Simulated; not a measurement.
# Ti6Al12, PBE: a self-consistent calculation at fixed positions

Program: an electronic-structure code (development build), plane waves with its own PAW datasets. The cell is a known structure type with other elements put in, then strained and with its atoms displaced. It was generated, and needn't be a real material.

## Input

Lengths are in Å, energies in eV and positions fractional. Keys for the starting density, mixing and convergence are left out.

```yaml
crystal:
  lattice:
    - [4.689575, 0.000397, -6.527754]
    - [-2.346056, 4.060577, -0.001158]
    - [4.691563, -0.002179, 6.529181]
  atoms:
    - { symbol: Ti, position: [0.154222, 0.509538, 0.328289], spin: 1.0 }
    - { symbol: Ti, position: [0.690475, 0.52906, 0.843346], spin: 1.0 }
    - { symbol: Ti, position: [0.115523, 0.588978, 0.915532], spin: -1.0 }
    - { symbol: Ti, position: [0.570444, 0.520711, 0.431211], spin: -1.0 }
    - { symbol: Ti, position: [0.463746, 0.982257, 0.985022], spin: -1.0 }
    - { symbol: Ti, position: [0.018123, 0.01853, 0.557514], spin: 1.0 }
    - { symbol: Al, position: [0.343671, 0.089263, 0.506809] }
    - { symbol: Al, position: [0.850989, 0.162042, 0.022864] }
    - { symbol: Al, position: [0.408043, 0.800637, 0.222133] }
    - { symbol: Al, position: [0.936435, 0.861834, 0.770004] }
    - { symbol: Al, position: [0.154917, 0.677396, 0.676926] }
    - { symbol: Al, position: [0.664332, 0.701324, 0.187244] }
    - { symbol: Al, position: [0.501955, 0.789676, 0.667671] }
    - { symbol: Al, position: [0.01427, 0.851282, 0.16838] }
    - { symbol: Al, position: [0.207946, 0.123633, 0.06429] }
    - { symbol: Al, position: [0.708657, 0.089235, 0.57418] }
    - { symbol: Al, position: [0.344206, 0.340155, 0.85593] }
    - { symbol: Al, position: [0.825917, 0.327902, 0.330963] }
kpoints:
  mp_grid: { grid: [3, 5, 3], shift: [0.0, 0.5, 0.0] }
magnetization:
  spin_polarized: true
scf:
  occupations: { method: fermi_dirac, width: 0.033 }
hamiltonian:
  pseudopotentials: { kind: paw }
  xc: pbe
basis:
  ecutwfc: 420
```

## Result

- Free energy: -21439.2675 eV per cell, -1191.0704 eV per atom (its zero depends on the PAW datasets)
- Energy extrapolated to zero smearing: -21439.2320 eV per cell
- Valence electrons: 108
- k-points at the start of the run: 23
- Spin: collinear, with every site's spin moment under 0.01 μB

Electrons near each atom are the smooth valence density's integral over a sphere (radii in Å: Ti 1.40, Al 1.40). The spheres may overlap, only waves up to 11 Å⁻¹ are summed, and the values aren't ionic charges.

| Atom | Electrons |
|---|---|
| Ti 1 | 11.37 |
| Ti 2 | 11.23 |
| Ti 3 | 11.77 |
| Ti 4 | 11.37 |
| Ti 5 | 11.43 |
| Ti 6 | 11.33 |
| Al 7 | 2.54 |
| Al 8 | 2.59 |
| Al 9 | 2.79 |
| Al 10 | 2.98 |
| Al 11 | 2.95 |
| Al 12 | 2.53 |
| Al 13 | 2.79 |
| Al 14 | 2.66 |
| Al 15 | 3.02 |
| Al 16 | 2.67 |
| Al 17 | 2.66 |
| Al 18 | 2.45 |

Long-wave Fourier components of the smooth valence density, as its integral over the cell times exp(-iG·r), in electrons:

| h k l | d, Å | Re | Im |
|---|---|---|---|
| 0 0 1 | 6.897 | 1.96 | 4.92 |
| 1 0 0 | 6.896 | 0.88 | -5.49 |
| 1 0 -1 | 6.529 | 0.87 | -4.87 |
| 0 1 -1 | 4.414 | 4.22 | 0.70 |
| 1 -1 0 | 4.413 | -0.92 | -2.19 |
| 1 -1 1 | 4.062 | -13.1 | -1.24 |
| 1 0 1 | 4.061 | -12.8 | -0.65 |
| 0 1 0 | 4.060 | -12.6 | 9.71 |
| 1 0 -2 | 3.836 | -5.96 | 3.51 |
| 2 0 -1 | 3.836 | -6.01 | 5.27 |
| 0 1 -2 | 3.450 | 19.0 | 30.2 |
| 2 -1 0 | 3.448 | 9.96 | 25.3 |
| 0 0 2 | 3.448 | 14.2 | 20.7 |
| 1 1 -1 | 3.448 | -23.9 | -0.81 |

This state isn't known to be the ground state.
